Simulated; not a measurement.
# LuBi2Ni4Br, r2SCAN: a self-consistent calculation at fixed positions

Program: an electronic-structure code (development build), plane waves with its own PAW datasets. The cell is a known structure type with other elements put in, at an estimated volume. It was generated, and needn't be a real material.

## Input

Lengths are in Å, energies in eV and positions fractional. Keys for the starting density, mixing and convergence are left out.

```yaml
crystal:
  lattice:
    - [3.93905, 0.0, 0.0]
    - [0.0, 3.93905, 0.0]
    - [0.0, 0.0, 9.353296]
  atoms:
    - { symbol: Lu, position: [0.0, 0.0, 0.0] }
    - { symbol: Bi, position: [0.5, 0.5, 0.7293] }
    - { symbol: Bi, position: [0.5, 0.5, 0.2707] }
    - { symbol: Ni, position: [0.5, 0.0, 0.854] }
    - { symbol: Ni, position: [0.0, 0.5, 0.854] }
    - { symbol: Ni, position: [0.5, 0.0, 0.146] }
    - { symbol: Ni, position: [0.0, 0.5, 0.146] }
    - { symbol: Br, position: [0.0, 0.0, 0.5] }
kpoints:
  mp_grid: { grid: [5, 5, 2], shift: [0.5, 0.5, 0.5] }
magnetization:
  spin_polarized: false
scf:
  occupations: { method: gaussian, width: 0.2099 }
  lower_state_search: "off"
hamiltonian:
  pseudopotentials: { kind: paw }
  xc: r2scan
basis:
  ecutwfc: 500
```

## Result

- Free energy: -65733.9332 eV per cell, -8216.7417 eV per atom (its zero depends on the PAW datasets)
- Energy extrapolated to zero smearing: -65733.8482 eV per cell
- Valence electrons: 134
- k-points at the start of the run: 6
- Spin: not polarised

Electrons near each atom are the smooth valence density's integral over a sphere (radii in Å: Lu 1.40, Bi 1.40, Ni 1.38, Br 1.40). The spheres may overlap, only waves up to 11 Å⁻¹ are summed, and the values aren't ionic charges.

| Atom | Electrons |
|---|---|
| Lu 1 | 23.77 |
| Bi 2 | 13.33 |
| Bi 3 | 13.33 |
| Ni 4 | 18.32 |
| Ni 5 | 18.32 |
| Ni 6 | 18.32 |
| Ni 7 | 18.32 |
| Br 8 | 6.04 |

Long-wave Fourier components of the smooth valence density, as its integral over the cell times exp(-iG·r), in electrons:

| h k l | d, Å | Re | Im |
|---|---|---|---|
| 0 0 1 | 9.353 | 56.1 | 0.00 |
| 0 0 2 | 4.677 | -12.2 | 0.00 |
| 0 1 0 | 3.939 | 4.00 | 0.00 |
| 1 0 0 | 3.939 | 4.00 | 0.00 |
| 0 1 1 | 3.630 | 17.6 | 0.00 |
| 0 1 -1 | 3.630 | 17.6 | 0.00 |
| 1 0 1 | 3.630 | 17.6 | 0.00 |
| 1 0 -1 | 3.630 | 17.6 | 0.00 |
| 0 0 3 | 3.118 | -30.8 | 0.00 |
| 0 1 2 | 3.013 | 35.5 | 0.00 |
| 0 1 -2 | 3.013 | 35.5 | 0.00 |
| 1 0 2 | 3.013 | 35.5 | 0.00 |
| 1 0 -2 | 3.013 | 35.5 | 0.00 |
| 1 1 0 | 2.785 | -19.1 | 0.00 |

This state isn't known to be the ground state.
